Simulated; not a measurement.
# YBaFe2O5, a composed functional: a self-consistent calculation at fixed positions

Program: an electronic-structure code (development build), plane waves with its own PAW datasets. The cell is a slab in vacuum. It was generated, and needn't be a real material.

## Input

Lengths are in Å, energies in eV and positions fractional. Keys for the starting density, mixing and convergence are left out.

```yaml
crystal:
  lattice:
    - [7.587371, 0.0, 0.0]
    - [0.121125, 3.962073, 0.0]
    - [0.0, 0.0, 15.634424]
  atoms:
    - { symbol: "Y", position: [0.512517, 0.088255, 0.173588] }
    - { symbol: Ba, position: [0.003617, 0.964725, 0.167456] }
    - { symbol: Fe, position: [0.280922, 0.452288, 0.050938] }
    - { symbol: Fe, position: [0.712764, 0.528799, 0.061133] }
    - { symbol: O, position: [0.043216, 0.452261, 0.08696] }
    - { symbol: O, position: [0.341735, 0.460498, 0.182852] }
    - { symbol: O, position: [0.680045, 0.575889, 0.172407] }
    - { symbol: O, position: [0.332378, 0.022234, 0.066402] }
    - { symbol: O, position: [0.678524, 0.025939, 0.076521] }
kpoints:
  mp_grid: { grid: [3, 5, 1], shift: [0.5, 0.0, 0.0] }
magnetization:
  spin_polarized: false
scf:
  occupations: { method: fermi_dirac, width: 0.1442 }
  lower_state_search: "off"
hamiltonian:
  pseudopotentials: { kind: paw }
  xc:
    exchange: { pbe: { weight: 1.0, kappa: 1.216, mu: 0.1655 } }
    correlation: lyp
basis:
  ecutwfc: 420
```

## Result

- Free energy: -21459.8285 eV per cell, -2384.4254 eV per atom (its zero depends on the PAW datasets)
- Energy extrapolated to zero smearing: -21459.4129 eV per cell
- Valence electrons: 83
- k-points at the start of the run: 8
- Spin: not polarised

Electrons near each atom are the smooth valence density's integral over a sphere (radii in Å: Y 1.40, Ba 1.40, Fe 1.40, O 0.95). The spheres may overlap, only waves up to 11 Å⁻¹ are summed, and the values aren't ionic charges.

| Atom | Electrons |
|---|---|
| Y 1 | 9.58 |
| Ba 2 | 7.47 |
| Fe 3 | 16.06 |
| Fe 4 | 15.96 |
| O 5 | 5.64 |
| O 6 | 5.66 |
| O 7 | 5.69 |
| O 8 | 5.66 |
| O 9 | 5.70 |

Long-wave Fourier components of the smooth valence density, as the integral over the cell of the density times exp(-iG·r), in electrons:

| h k l | d, Å | Re | Im |
|---|---|---|---|
| 0 0 1 | 15.634 | 60.4 | -47.5 |
| 0 0 2 | 7.817 | 16.0 | -58.1 |
| 1 0 0 | 7.584 | -13.1 | -0.62 |
| 1 0 1 | 6.823 | -7.70 | 6.98 |
| 1 0 -1 | 6.823 | -9.77 | -9.01 |
| 1 0 2 | 5.443 | 0.97 | 6.04 |
| 1 0 -2 | 5.443 | -2.25 | -10.6 |
| 0 0 3 | 5.212 | -10.2 | -37.2 |
| 1 0 3 | 4.295 | 3.33 | -1.36 |
| 1 0 -3 | 4.295 | 1.46 | -6.49 |
| 0 1 0 | 3.962 | -18.5 | -5.93 |
| 0 0 4 | 3.909 | -8.49 | -18.2 |
| 0 1 1 | 3.841 | -20.2 | 1.58 |
| 0 1 -1 | 3.841 | -14.1 | -10.8 |

This state isn't known to be the ground state. Spin polarisation was switched off, and a magnetic state may lie much lower.
